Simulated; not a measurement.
# Ga2GeZnSe4, PBE: a self-consistent calculation at fixed positions

Program: an electronic-structure code (development build), plane waves with its own PAW datasets. The cell is a known structure type with other elements put in, then strained and with its atoms displaced. It was generated, and needn't be a real material.

## Input

Lengths are in Å, energies in eV and positions fractional. Keys for the starting density, mixing and convergence are left out.

```yaml
crystal:
  lattice:
    - [-0.01833, 5.743955, 0.03542]
    - [5.787183, -0.01833, 0.059832]
    - [2.825529, 2.827945, -5.83945]
  atoms:
    - { symbol: Ga, position: [0.253525, 0.73873, 0.505216] }
    - { symbol: Ga, position: [0.751, 0.262424, 0.50361] }
    - { symbol: Ge, position: [0.503553, 0.514527, 0.999121] }
    - { symbol: Zn, position: [0.988201, 0.98537, 0.005964] }
    - { symbol: Se, position: [0.389101, 0.37658, 0.753088] }
    - { symbol: Se, position: [0.618867, 0.138803, 0.245078] }
    - { symbol: Se, position: [0.880193, 0.877424, 0.755475] }
    - { symbol: Se, position: [0.142803, 0.604455, 0.248315] }
kpoints:
  mp_grid: { grid: [4, 4, 3], shift: [0.0, 0.0, 0.0] }
magnetization:
  spin_polarized: false
scf:
  occupations: { method: fermi_dirac }
  lower_state_search: "off"
hamiltonian:
  pseudopotentials: { kind: paw }
  xc: pbe
basis:
  ecutwfc: 420
```

## Result

- Free energy: -37057.0334 eV per cell, -4632.1292 eV per atom (its zero depends on the PAW datasets)
- Energy extrapolated to zero smearing: -37056.9514 eV per cell
- Valence electrons: 116
- k-points at the start of the run: 26
- Spin: not polarised

Electrons near each atom are the smooth valence density's integral over a sphere (radii in Å: Ga 1.40, Ge 1.40, Zn 1.40, Se 1.40). The spheres may overlap, only waves up to 11 Å⁻¹ are summed, and the values aren't ionic charges.

| Atom | Electrons |
|---|---|
| Ga 1 | 11.99 |
| Ga 2 | 12.01 |
| Ge 3 | 13.02 |
| Zn 4 | 11.16 |
| Se 5 | 15.13 |
| Se 6 | 15.09 |
| Se 7 | 15.12 |
| Se 8 | 15.17 |

Long-wave Fourier components of the smooth valence density, as its integral over the cell times exp(-iG·r), in electrons:

| h k l | d, Å | Re | Im |
|---|---|---|---|
| 0 0 1 | 5.886 | 1.36 | 0.32 |
| 0 1 0 | 5.235 | -5.29 | -0.16 |
| 1 0 0 | 5.187 | -3.88 | 0.20 |
| 0 1 1 | 5.151 | -1.84 | 3.56 |
| 1 0 1 | 5.137 | -3.41 | 1.94 |
| 1 -1 0 | 4.090 | 0.44 | 1.04 |
| 1 1 1 | 4.063 | -0.01 | 3.68 |
| 1 1 0 | 3.380 | 40.2 | 46.7 |
| 1 -1 1 | 3.368 | 40.8 | 45.8 |
| 1 -1 -1 | 3.349 | 35.8 | -45.0 |
| 1 1 2 | 3.308 | 35.4 | -47.7 |
| 0 1 -1 | 3.279 | 2.14 | 0.31 |
| 1 0 -1 | 3.259 | 0.27 | 0.75 |
| 1 0 2 | 3.222 | 0.04 | 1.43 |

This state isn't known to be the ground state.
